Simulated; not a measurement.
# In4O8Ag2, r2SCAN: a self-consistent calculation at fixed positions

Program: an electronic-structure code (development build), plane waves with its own PAW datasets. The cell is a known structure type with other elements put in, then strained and with its atoms displaced. It was generated, and needn't be a real material.

## Input

Lengths are in Å, energies in eV and positions fractional. Keys for the starting density, mixing and convergence are left out.

```yaml
crystal:
  lattice:
    - [-0.105626, 4.369929, 4.32875]
    - [4.205658, 0.029148, 4.193976]
    - [4.426439, 4.455937, -0.191634]
  atoms:
    - { symbol: In, position: [0.624963, 0.605716, 0.613053] }
    - { symbol: In, position: [0.109981, 0.586236, 0.64588] }
    - { symbol: In, position: [0.583649, 0.645123, 0.148294] }
    - { symbol: In, position: [0.626301, 0.136136, 0.638311] }
    - { symbol: O, position: [0.845577, 0.824693, 0.880016] }
    - { symbol: O, position: [0.875079, 0.435023, 0.386949] }
    - { symbol: O, position: [0.854993, 0.835321, 0.440662] }
    - { symbol: O, position: [0.408015, 0.831669, 0.383372] }
    - { symbol: O, position: [0.360256, 0.872544, 0.846064] }
    - { symbol: O, position: [0.338306, 0.409988, 0.420301] }
    - { symbol: O, position: [0.875853, 0.38622, 0.868556] }
    - { symbol: O, position: [0.418172, 0.351113, 0.859966] }
    - { symbol: Ag, position: [0.975247, 0.032692, 0.020807] }
    - { symbol: Ag, position: [0.211062, 0.246688, 0.279574] }
kpoints:
  mp_grid: { grid: [4, 4, 4], shift: [0.5, 0.5, 0.0] }
magnetization:
  spin_polarized: false
scf:
  occupations: { method: fermi_dirac, width: 0.0873 }
  lower_state_search: "off"
hamiltonian:
  pseudopotentials: { kind: paw }
  xc: r2scan
basis:
  ecutwfc: 500
```

## Result

- Free energy: -42190.9728 eV per cell, -3013.6409 eV per atom (its zero depends on the PAW datasets)
- Energy extrapolated to zero smearing: -42190.8929 eV per cell
- Valence electrons: 138
- k-points at the start of the run: 32
- Spin: not polarised

Electrons near each atom are the smooth valence density's integral over a sphere (radii in Å: In 1.40, O 0.95, Ag 1.40). The spheres may overlap, only waves up to 11 Å⁻¹ are summed, and the values aren't ionic charges.

| Atom | Electrons |
|---|---|
| In 1 | 12.68 |
| In 2 | 12.59 |
| In 3 | 12.05 |
| In 4 | 11.95 |
| O 5 | 5.81 |
| O 6 | 5.98 |
| O 7 | 5.81 |
| O 8 | 5.90 |
| O 9 | 5.67 |
| O 10 | 5.89 |
| O 11 | 5.95 |
| O 12 | 5.82 |
| Ag 13 | 18.66 |
| Ag 14 | 18.66 |

Long-wave Fourier components of the smooth valence density, as its integral over the cell times exp(-iG·r), in electrons:

| h k l | d, Å | Re | Im |
|---|---|---|---|
| 0 0 1 | 5.243 | -5.49 | 1.28 |
| 1 0 0 | 5.109 | 2.83 | 2.03 |
| 1 1 1 | 4.944 | -0.75 | -0.67 |
| 0 1 0 | 4.900 | -5.47 | -2.10 |
| 1 0 1 | 4.397 | -1.62 | -0.32 |
| 0 1 1 | 4.359 | 10.1 | -3.96 |
| 1 1 0 | 4.348 | -4.86 | -5.77 |
| 1 0 -1 | 3.200 | 25.6 | 6.07 |
| 1 1 2 | 3.136 | 25.7 | -5.65 |
| 0 1 -1 | 3.110 | 25.6 | 0.29 |
| 2 1 1 | 3.074 | 26.4 | -3.80 |
| 1 -1 0 | 3.057 | 23.9 | 8.70 |
| 1 2 1 | 2.970 | 24.0 | -4.20 |
| 0 1 2 | 2.708 | 19.3 | 12.7 |

This state isn't known to be the ground state.
